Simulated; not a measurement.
# Ag2Mg2Sb2, r2SCAN: a self-consistent calculation at fixed positions

Program: an electronic-structure code (development build), plane waves with its own PAW datasets. The cell is disordered. It was generated, and needn't be a real material.

## Input

Lengths are in Å, energies in eV and positions fractional. Keys for the starting density, mixing and convergence are left out.

```yaml
crystal:
  lattice:
    - [6.069722, -0.009315, -1.304319]
    - [0.383987, 6.078398, 0.903317]
    - [0.84017, -0.131422, 4.439904]
  atoms:
    - { symbol: Ag, position: [0.150259, 0.052893, 0.572935] }
    - { symbol: Ag, position: [0.538831, 0.508707, 0.499281] }
    - { symbol: Mg, position: [0.233263, 0.39221, 0.011274] }
    - { symbol: Mg, position: [0.772363, 0.260795, 0.053602] }
    - { symbol: Sb, position: [0.933185, 0.774432, 0.134539] }
    - { symbol: Sb, position: [0.644322, 0.967246, 0.60286] }
kpoints:
  mp_grid: { grid: [3, 3, 4], shift: [0.0, 0.5, 0.0] }
magnetization:
  spin_polarized: false
scf:
  occupations: { method: fermi_dirac }
  lower_state_search: "off"
hamiltonian:
  pseudopotentials: { kind: paw }
  xc: r2scan
basis:
  ecutwfc: 500
```

## Result

- Free energy: -32057.4938 eV per cell, -5342.9156 eV per atom (its zero depends on the PAW datasets)
- Energy extrapolated to zero smearing: -32057.4370 eV per cell
- Valence electrons: 88
- k-points at the start of the run: 19
- Spin: not polarised

Electrons near each atom are the smooth valence density's integral over a sphere (radii in Å: Ag 1.40, Mg 1.40, Sb 1.40). The spheres may overlap, only waves up to 11 Å⁻¹ are summed, and the values aren't ionic charges.

| Atom | Electrons |
|---|---|
| Ag 1 | 17.91 |
| Ag 2 | 17.93 |
| Mg 3 | 8.72 |
| Mg 4 | 8.78 |
| Sb 5 | 12.99 |
| Sb 6 | 13.00 |

Long-wave Fourier components of the smooth valence density, as the integral over the cell of the density times exp(-iG·r), in electrons:

| h k l | d, Å | Re | Im |
|---|---|---|---|
| 1 0 0 | 6.203 | -0.57 | 5.69 |
| 0 1 0 | 6.104 | 6.15 | -3.69 |
| 0 0 1 | 4.482 | -15.3 | 1.85 |
| 1 1 0 | 4.422 | 9.89 | 2.96 |
| 1 -1 0 | 4.283 | 25.1 | -3.71 |
| 0 1 1 | 3.856 | -5.73 | 8.43 |
| 1 0 -1 | 3.683 | 14.1 | 10.4 |
| 1 0 1 | 3.585 | 24.5 | -4.55 |
| 0 1 -1 | 3.411 | -16.1 | -14.5 |
| 1 -1 -1 | 3.281 | -12.1 | 3.38 |
| 1 1 1 | 3.268 | -1.86 | 17.5 |
| 2 0 0 | 3.102 | -2.52 | -20.0 |
| 0 2 0 | 3.052 | 16.9 | 4.87 |
| 1 1 -1 | 3.040 | -18.3 | 22.1 |

This state isn't known to be the ground state.
